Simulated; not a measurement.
# Os2Y, PBE with spin-orbit coupling: a self-consistent calculation at fixed positions

Program: an electronic-structure code (development build), plane waves with its own PAW datasets. The cell is a known structure type with other elements put in, at an estimated volume. It was generated, and needn't be a real material.

## Input

Lengths are in Å, energies in eV and positions fractional. Keys for the starting density, mixing and convergence are left out.

```yaml
crystal:
  lattice:
    - [0.0, 3.99114176, 0.0]
    - [3.99114176, 0.0, 0.0]
    - [1.99557088, 1.99557088, -4.84983359]
  atoms:
    - { symbol: Os, position: [0.75, 0.25, 0.5], spin: 2, spin_axis: [0.35564, 0.35564, -0.86431] }
    - { symbol: Os, position: [0.25, 0.75, 0.5], spin: -2, spin_axis: [0.35564, 0.35564, -0.86431] }
    - { symbol: "Y", position: [0.0, 0.0, 0.0] }
kpoints:
  mp_grid: { grid: [5, 5, 4], shift: [0.0, 0.0, 0.0] }
magnetization:
  noncollinear: true
  spin_orbit: true
scf:
  occupations: { method: fermi_dirac }
hamiltonian:
  pseudopotentials: { kind: paw_fr }
  xc: pbe
basis:
  ecutwfc: 420
```

## Result

- Free energy: -26674.6394 eV per cell, -8891.5465 eV per atom (its zero depends on the PAW datasets)
- Energy extrapolated to zero smearing: -26674.5556 eV per cell
- Valence electrons: 43
- k-points at the start of the run: 60
- Spin: spinor wavefunctions, with every site's spin moment under 0.01 μB

Electrons near each atom are the smooth valence density's integral over a sphere (radii in Å: Os 1.40, Y 1.40). The spheres may overlap, only waves up to 11 Å⁻¹ are summed, and the values aren't ionic charges.

| Atom | Electrons |
|---|---|
| Os 1 | 14.52 |
| Os 2 | 14.52 |
| Y 3 | 8.79 |

Long-wave Fourier components of the smooth valence density, as its integral over the cell times exp(-iG·r), in electrons:

| h k l | d, Å | Re | Im |
|---|---|---|---|
| 0 0 1 | 4.850 | -17.6 | 0.00 |
| 0 1 0 | 3.691 | 6.41 | 0.00 |
| 0 1 1 | 3.691 | 6.41 | 0.00 |
| 1 0 0 | 3.691 | 6.41 | 0.00 |
| 1 0 1 | 3.691 | 6.41 | 0.00 |
| 1 1 1 | 2.822 | -11.9 | 0.00 |
| 1 -1 0 | 2.822 | -11.9 | 0.00 |
| 0 1 2 | 2.512 | 4.10 | 0.00 |
| 0 1 -1 | 2.512 | 4.10 | 0.00 |
| 1 0 2 | 2.512 | 4.10 | 0.00 |
| 1 0 -1 | 2.512 | 4.10 | 0.00 |
| 1 1 0 | 2.439 | 18.0 | 0.00 |
| 1 1 2 | 2.439 | 18.0 | 0.00 |
| 1 -1 1 | 2.439 | 18.0 | 0.00 |

This state isn't known to be the ground state.
